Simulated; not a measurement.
# H3LiEu, PBE: a self-consistent calculation at fixed positions

Program: an electronic-structure code (development build), plane waves with its own PAW datasets. The cell is strained, with displaced atoms. It was generated, and needn't be a real material.

## Input

Lengths are in Å, energies in eV and positions fractional. Keys for the starting density, mixing and convergence are left out.

```yaml
crystal:
  lattice:
    - [3.855768, 0.019718, -0.019223]
    - [0.019718, 3.829073, -0.038554]
    - [-0.019223, -0.038554, 3.778572]
  atoms:
    - { symbol: H, position: [0.462279, 0.004575, 0.998422] }
    - { symbol: H, position: [0.017648, 0.520849, 0.983116] }
    - { symbol: H, position: [0.004078, 0.033426, 0.515127] }
    - { symbol: Li, position: [0.988402, 0.987913, 0.005646] }
    - { symbol: Eu, position: [0.531663, 0.438949, 0.507183] }
kpoints:
  mp_grid: { grid: [5, 5, 5], shift: [0.0, 0.5, 0.0] }
magnetization:
  spin_polarized: false
scf:
  occupations: { method: fermi_dirac }
  lower_state_search: "off"
hamiltonian:
  pseudopotentials: { kind: paw }
  xc: pbe
basis:
  ecutwfc: 420
```

## Result

- Free energy: -9014.2905 eV per cell, -1802.8581 eV per atom (its zero depends on the PAW datasets)
- Energy extrapolated to zero smearing: -9013.9050 eV per cell
- Valence electrons: 23
- k-points at the start of the run: 63
- Spin: not polarised

Electrons near each atom are the smooth valence density's integral over a sphere (radii in Å: H 0.66, Li 1.40, Eu 1.40). The spheres may overlap, only waves up to 11 Å⁻¹ are summed, and the values aren't ionic charges.

| Atom | Electrons |
|---|---|
| H 1 | 0.63 |
| H 2 | 0.63 |
| H 3 | 0.64 |
| Li 4 | 3.10 |
| Eu 5 | 14.73 |

Long-wave Fourier components of the smooth valence density, as its integral over the cell times exp(-iG·r), in electrons:

| h k l | d, Å | Re | Im |
|---|---|---|---|
| 1 0 0 | 3.856 | -8.37 | 2.16 |
| 0 1 0 | 3.828 | -7.75 | -4.32 |
| 0 0 1 | 3.778 | -8.49 | 0.63 |
| 1 1 0 | 2.730 | 9.80 | 1.76 |
| 0 1 -1 | 2.717 | 9.11 | 4.10 |
| 1 0 -1 | 2.712 | 9.77 | -1.52 |
| 1 -1 0 | 2.703 | 8.43 | -4.91 |
| 1 0 1 | 2.685 | 9.55 | -2.13 |
| 0 1 1 | 2.662 | 9.26 | 3.16 |
| 1 1 -1 | 2.236 | -6.94 | -1.14 |
| 1 -1 1 | 2.206 | -5.64 | 3.70 |
| 1 1 1 | 2.191 | -6.81 | -0.63 |
| 1 -1 -1 | 2.191 | -5.90 | 3.30 |
| 2 0 0 | 1.928 | 7.89 | -1.88 |

This state isn't known to be the ground state.
